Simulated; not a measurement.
# O4Na2Mn2, PBE +U: a self-consistent calculation at fixed positions

Program: an electronic-structure code (development build), plane waves with its own PAW datasets. The cell matches entry 1527537 of the Crystallography Open Database, at 1.033 times its volume per atom.

## Input

Lengths are in Å, energies in eV and positions fractional. Keys for the starting density, mixing and convergence are left out.

```yaml
crystal:
  lattice:
    - [2.89020852, 0.0, 0.0]
    - [0.0, 6.40718489, 0.0]
    - [0.0, 0.0, 4.83723252]
  atoms:
    - { symbol: O, position: [0.25, 0.172, 0.75], spin: 0.0 }
    - { symbol: O, position: [0.75, 0.828, 0.25], spin: 0.0 }
    - { symbol: Na, position: [0.25, 0.133, 0.25], spin: 0.0 }
    - { symbol: Na, position: [0.75, 0.867, 0.75], spin: 0.0 }
    - { symbol: O, position: [0.25, 0.582, 0.75], spin: 0.0 }
    - { symbol: O, position: [0.75, 0.418, 0.25], spin: 0.0 }
    - { symbol: Mn, position: [0.25, 0.6265, 0.25], spin: 4.5 }
    - { symbol: Mn, position: [0.75, 0.3735, 0.75], spin: -4.5 }
kpoints:
  mp_grid: { grid: [6, 3, 4], shift: [0.5, 0.5, 0.0] }
magnetization:
  spin_polarized: true
scf:
  occupations: { method: fermi_dirac }
hamiltonian:
  pseudopotentials: { kind: paw }
  xc: pbe
  hubbard:
    projectors: all-electron-ortho-atomic
    sites: [{ species: Mn, l: d, u_eff: 6.99 }]
basis:
  ecutwfc: 420
```

## Result

- Free energy: -13038.4455 eV per cell, -1629.8057 eV per atom (its zero depends on the PAW datasets)
- Energy extrapolated to zero smearing: -13038.4454 eV per cell
- Valence electrons: 72
- k-points at the start of the run: 18
- Spin: collinear
- Total spin moment of the cell: about 0.0 μB

Electrons near each atom are the smooth valence density's integral over a sphere (radii in Å: O 0.95, Na 1.40, Mn 1.40). The spheres may overlap, only waves up to 11 Å⁻¹ are summed, and the values aren't ionic charges. The spin moments are the program's own, from other spheres that don't overlap.

| Atom | Electrons | Spin moment, μB |
|---|---|---|
| O 1 | 5.71 | 0.11 |
| O 2 | 5.71 | -0.11 |
| Na 3 | 8.49 | 0.00 |
| Na 4 | 8.49 | 0.00 |
| O 5 | 5.72 | 0.16 |
| O 6 | 5.72 | -0.16 |
| Mn 7 | 14.82 | 3.52 |
| Mn 8 | 14.82 | -3.52 |

Long-wave Fourier components of the smooth valence density, as its integral over the cell times exp(-iG·r), in electrons:

| h k l | d, Å | Re | Im |
|---|---|---|---|
| 0 1 0 | 6.407 | -12.4 | 0.00 |
| 0 1 1 | 3.861 | 9.69 | 0.00 |
| 0 1 -1 | 3.861 | -9.69 | 0.00 |
| 0 2 0 | 3.204 | -2.21 | 0.00 |
| 0 2 1 | 2.671 | -17.5 | 0.00 |
| 0 2 -1 | 2.671 | 17.5 | 0.00 |
| 1 1 0 | 2.635 | 0.81 | 0.00 |
| 1 -1 0 | 2.635 | -0.81 | 0.00 |
| 1 0 1 | 2.481 | -14.6 | 0.00 |
| 1 0 -1 | 2.481 | 14.6 | 0.00 |
| 0 0 2 | 2.419 | -44.9 | 0.00 |
| 1 1 1 | 2.314 | 1.19 | 0.00 |
| 1 1 -1 | 2.314 | -1.19 | 0.00 |
| 1 -1 1 | 2.314 | 1.19 | 0.00 |

This state isn't known to be the ground state.
